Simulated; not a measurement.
# F6CdTi, r2SCAN +U: a self-consistent calculation at fixed positions

Program: an electronic-structure code (development build), plane waves with its own PAW datasets. The cell matches entry 1527894 of the Crystallography Open Database, at 1.017 times its volume per atom.

## Input

Lengths are in Å, energies in eV and positions fractional. Keys for the starting density, mixing and convergence are left out.

```yaml
crystal:
  lattice:
    - [2.69500862, 1.55596524, 4.75648909]
    - [-2.69500862, 1.55596524, 4.75648909]
    - [0.0, -3.11193048, 4.75648909]
  atoms:
    - { symbol: F, position: [0.385, 0.785, 0.04] }
    - { symbol: F, position: [0.04, 0.385, 0.785] }
    - { symbol: F, position: [0.785, 0.04, 0.385] }
    - { symbol: F, position: [0.615, 0.215, 0.96] }
    - { symbol: F, position: [0.96, 0.615, 0.215] }
    - { symbol: F, position: [0.215, 0.96, 0.615] }
    - { symbol: Cd, position: [0.0, 0.0, 0.0] }
    - { symbol: Ti, position: [0.5, 0.5, 0.5] }
kpoints:
  mp_grid: { grid: [4, 4, 4], shift: [0.0, 0.0, 0.0] }
magnetization:
  spin_polarized: true
scf:
  occupations: { method: fermi_dirac }
hamiltonian:
  pseudopotentials: { kind: paw }
  xc: r2scan
  hubbard:
    projectors: all-electron-ortho-atomic
    sites: [{ species: Ti, l: d, u: 6.61, j: 0.76 }]
basis:
  ecutwfc: 500
```

## Result

- Free energy: -15626.3189 eV per cell, -1953.2899 eV per atom (its zero depends on the PAW datasets)
- Energy extrapolated to zero smearing: -15626.3169 eV per cell
- Valence electrons: 74
- k-points at the start of the run: 14
- Spin: collinear
- Total spin moment of the cell: about 0.0 μB

Electrons near each atom are the smooth valence density's integral over a sphere (radii in Å: F 0.96, Cd 1.40, Ti 1.40). The spheres may overlap, only waves up to 11 Å⁻¹ are summed, and the values aren't ionic charges. The spin moments are the program's own, from other spheres that don't overlap.

| Atom | Electrons | Spin moment, μB |
|---|---|---|
| F 1 | 6.72 | -0.22 |
| F 2 | 6.72 | -0.22 |
| F 3 | 6.72 | -0.22 |
| F 4 | 6.72 | -0.22 |
| F 5 | 6.72 | -0.22 |
| F 6 | 6.72 | -0.22 |
| Cd 7 | 20.07 | -0.54 |
| Ti 8 | 10.14 | 1.56 |

Eigenvalues of the Hubbard occupation matrices (spin up; spin down):

- Ti 8 3d: 0.01 0.04 0.04 0.96 0.96; 0.01 0.01 0.01 0.05 0.05

Long-wave Fourier components of the smooth valence density, as its integral over the cell times exp(-iG·r), in electrons:

| h k l | d, Å | Re | Im |
|---|---|---|---|
| 1 1 1 | 4.756 | 16.9 | 0.00 |
| 0 0 1 | 4.436 | 12.7 | 0.00 |
| 0 1 0 | 4.436 | 12.7 | 0.00 |
| 1 0 0 | 4.436 | 12.7 | 0.00 |
| 0 1 1 | 3.906 | 24.1 | 0.00 |
| 1 0 1 | 3.906 | 24.1 | 0.00 |
| 1 1 0 | 3.906 | 24.1 | 0.00 |
| 1 1 2 | 2.834 | 21.5 | 0.00 |
| 1 2 1 | 2.834 | 21.5 | 0.00 |
| 2 1 1 | 2.834 | 21.5 | 0.00 |
| 1 -1 0 | 2.695 | 4.55 | 0.00 |
| 0 1 -1 | 2.695 | 4.55 | 0.00 |
| 1 0 -1 | 2.695 | 4.55 | 0.00 |
| 1 2 2 | 2.435 | 1.17 | 0.00 |

This state isn't known to be the ground state.
